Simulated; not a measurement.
# Te5Ga6, r2SCAN: a self-consistent calculation at fixed positions

Program: an electronic-structure code (development build), plane waves with its own PAW datasets. The cell is a crystal's, with a point defect. It was generated, and needn't be a real material.

## Input

Lengths are in Å, energies in eV and positions fractional. Keys for the starting density, mixing and convergence are left out.

```yaml
crystal:
  lattice:
    - [-0.007059, 4.170302, -0.009148]
    - [8.721514, -2.100217, -0.022922]
    - [-2.580742, 0.027238, -10.219259]
  atoms:
    - { symbol: Te, position: [0.491152, 0.916846, 0.189147] }
    - { symbol: Te, position: [0.476337, 0.084237, 0.810787] }
    - { symbol: Te, position: [0.20432, 0.320928, 0.549826] }
    - { symbol: Te, position: [0.894701, 0.700444, 0.442309] }
    - { symbol: Ga, position: [0.703167, 0.518612, 0.18324] }
    - { symbol: Ga, position: [0.179845, 0.469645, 0.789599] }
    - { symbol: Ga, position: [0.46362, 0.912841, 0.403657] }
    - { symbol: Ga, position: [0.559537, 0.150032, 0.601883] }
    - { symbol: Te, position: [0.886571, 0.695835, 0.835303] }
    - { symbol: Ga, position: [0.862508, 0.715057, 0.082834] }
    - { symbol: Ga, position: [0.096208, 0.294984, 0.934691] }
kpoints:
  mp_grid: { grid: [5, 2, 2], shift: [0.5, 0.5, 0.5] }
magnetization:
  spin_polarized: false
scf:
  occupations: { method: fermi_dirac }
  lower_state_search: "off"
hamiltonian:
  pseudopotentials: { kind: paw }
  xc: r2scan
basis:
  ecutwfc: 500
```

## Result

- Free energy: -57715.9032 eV per cell, -5246.9003 eV per atom (its zero depends on the PAW datasets)
- Energy extrapolated to zero smearing: -57715.8599 eV per cell
- Valence electrons: 158
- k-points at the start of the run: 10
- Spin: not polarised

Electrons near each atom are the smooth valence density's integral over a sphere (radii in Å: Te 1.40, Ga 1.40). The spheres may overlap, only waves up to 11 Å⁻¹ are summed, and the values aren't ionic charges.

| Atom | Electrons |
|---|---|
| Te 1 | 14.27 |
| Te 2 | 14.15 |
| Te 3 | 14.16 |
| Te 4 | 14.04 |
| Ga 5 | 11.80 |
| Ga 6 | 12.04 |
| Ga 7 | 12.17 |
| Ga 8 | 12.19 |
| Te 9 | 14.16 |
| Ga 10 | 12.12 |
| Ga 11 | 11.77 |

Long-wave Fourier components of the smooth valence density, as the integral over the cell of the density times exp(-iG·r), in electrons:

| h k l | d, Å | Re | Im |
|---|---|---|---|
| 0 0 1 | 10.227 | 0.56 | 12.1 |
| 0 1 0 | 8.459 | -2.87 | 10.4 |
| 0 1 -1 | 7.465 | -44.3 | 15.4 |
| 0 1 1 | 5.860 | 22.2 | 1.78 |
| 0 0 2 | 5.114 | -1.53 | 7.73 |
| 0 1 -2 | 4.936 | 8.85 | -9.43 |
| 0 2 -1 | 4.292 | -16.5 | 5.74 |
| 0 2 0 | 4.230 | -11.5 | -3.30 |
| 1 -1 0 | 4.051 | -10.1 | -16.3 |
| 1 0 0 | 4.047 | -5.00 | 5.21 |
| 0 1 2 | 3.972 | -11.9 | -4.46 |
| 1 -1 1 | 3.849 | 0.93 | -2.85 |
| 1 0 -1 | 3.834 | -7.18 | -3.42 |
| 0 2 -2 | 3.732 | -40.3 | 9.03 |

This state isn't known to be the ground state.
